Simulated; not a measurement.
# Sr2CuO2Cl2, r2SCAN +U: a self-consistent calculation at fixed positions

Program: an electronic-structure code (development build), plane waves with its own PAW datasets. The cell matches entry 2002194 of the Crystallography Open Database, at 0.979 times its volume per atom.

## Input

Lengths are in Å, energies in eV and positions fractional. Keys for the starting density, mixing and convergence are left out.

```yaml
crystal:
  lattice:
    - [-1.97352172, 1.97352172, 7.75407856]
    - [1.97352172, -1.97352172, 7.75407856]
    - [1.97352172, 1.97352172, -7.75407856]
  atoms:
    - { symbol: Sr, position: [0.3922, 0.3922, 0.0], spin: 0.0 }
    - { symbol: Sr, position: [0.6078, 0.6078, 0.0], spin: 0.0 }
    - { symbol: Cu, position: [0.0, 0.0, 0.0], spin: 1.0 }
    - { symbol: O, position: [0.5, 0.0, 0.5], spin: 0.0 }
    - { symbol: O, position: [0.0, 0.5, 0.5], spin: 0.0 }
    - { symbol: Cl, position: [0.1832, 0.1832, 0.0], spin: 0.0 }
    - { symbol: Cl, position: [0.8168, 0.8168, 0.0], spin: 0.0 }
kpoints:
  mp_grid: { grid: [5, 5, 6], shift: [0.0, 0.0, 0.5] }
magnetization:
  spin_polarized: true
scf:
  occupations: { method: fermi_dirac, width: 0.0272 }
  lower_state_search: "off"
hamiltonian:
  pseudopotentials: { kind: paw }
  xc: r2scan
  hubbard:
    projectors: all-electron-ortho-atomic
    sites: [{ species: Cu, l: d, u_eff: 5.58 }]
basis:
  ecutwfc: 500
```

## Result

- Free energy: -17056.0582 eV per cell, -2436.5797 eV per atom (its zero depends on the PAW datasets)
- Energy extrapolated to zero smearing: -17056.0580 eV per cell
- Valence electrons: 65
- k-points at the start of the run: 45
- Spin: collinear
- Total spin moment of the cell: about 0.9 μB

Electrons near each atom are the smooth valence density's integral over a sphere (radii in Å: Sr 1.40, Cu 1.40, O 0.95, Cl 1.28). The spheres may overlap, only waves up to 11 Å⁻¹ are summed, and the values aren't ionic charges. The spin moments are the program's own, from other spheres that don't overlap.

| Atom | Electrons | Spin moment, μB |
|---|---|---|
| Sr 1 | 8.09 | 0.00 |
| Sr 2 | 8.09 | 0.00 |
| Cu 3 | 18.94 | 0.70 |
| O 4 | 5.73 | 0.12 |
| O 5 | 5.73 | 0.12 |
| Cl 6 | 6.28 | 0.00 |
| Cl 7 | 6.28 | 0.00 |

Eigenvalues of the Hubbard occupation matrices (spin up; spin down):

- Cu 3 3d: 0.99 0.99 1.00 1.00 1.00; 0.34 0.98 1.00 1.00 1.00

Long-wave Fourier components of the smooth valence density, as its integral over the cell times exp(-iG·r), in electrons:

| h k l | d, Å | Re | Im |
|---|---|---|---|
| 1 1 -1 | 7.754 | 25.0 | 0.00 |
| 2 2 -2 | 3.877 | 14.4 | 0.00 |
| 0 1 0 | 3.825 | 10.3 | 0.00 |
| 0 1 -1 | 3.825 | 10.3 | 0.00 |
| 1 0 0 | 3.825 | 10.3 | 0.00 |
| 1 0 -1 | 3.825 | 10.3 | 0.00 |
| 1 2 -2 | 3.137 | 11.8 | 0.00 |
| 1 2 -1 | 3.137 | 11.8 | 0.00 |
| 2 1 -1 | 3.137 | 11.8 | 0.00 |
| 2 1 -2 | 3.137 | 11.8 | 0.00 |
| 0 0 1 | 2.791 | 20.1 | 0.00 |
| 1 -1 0 | 2.791 | 20.1 | 0.00 |
| 0 2 -1 | 2.626 | 3.14 | 0.00 |
| 1 1 0 | 2.626 | 3.14 | 0.00 |

This state isn't known to be the ground state.
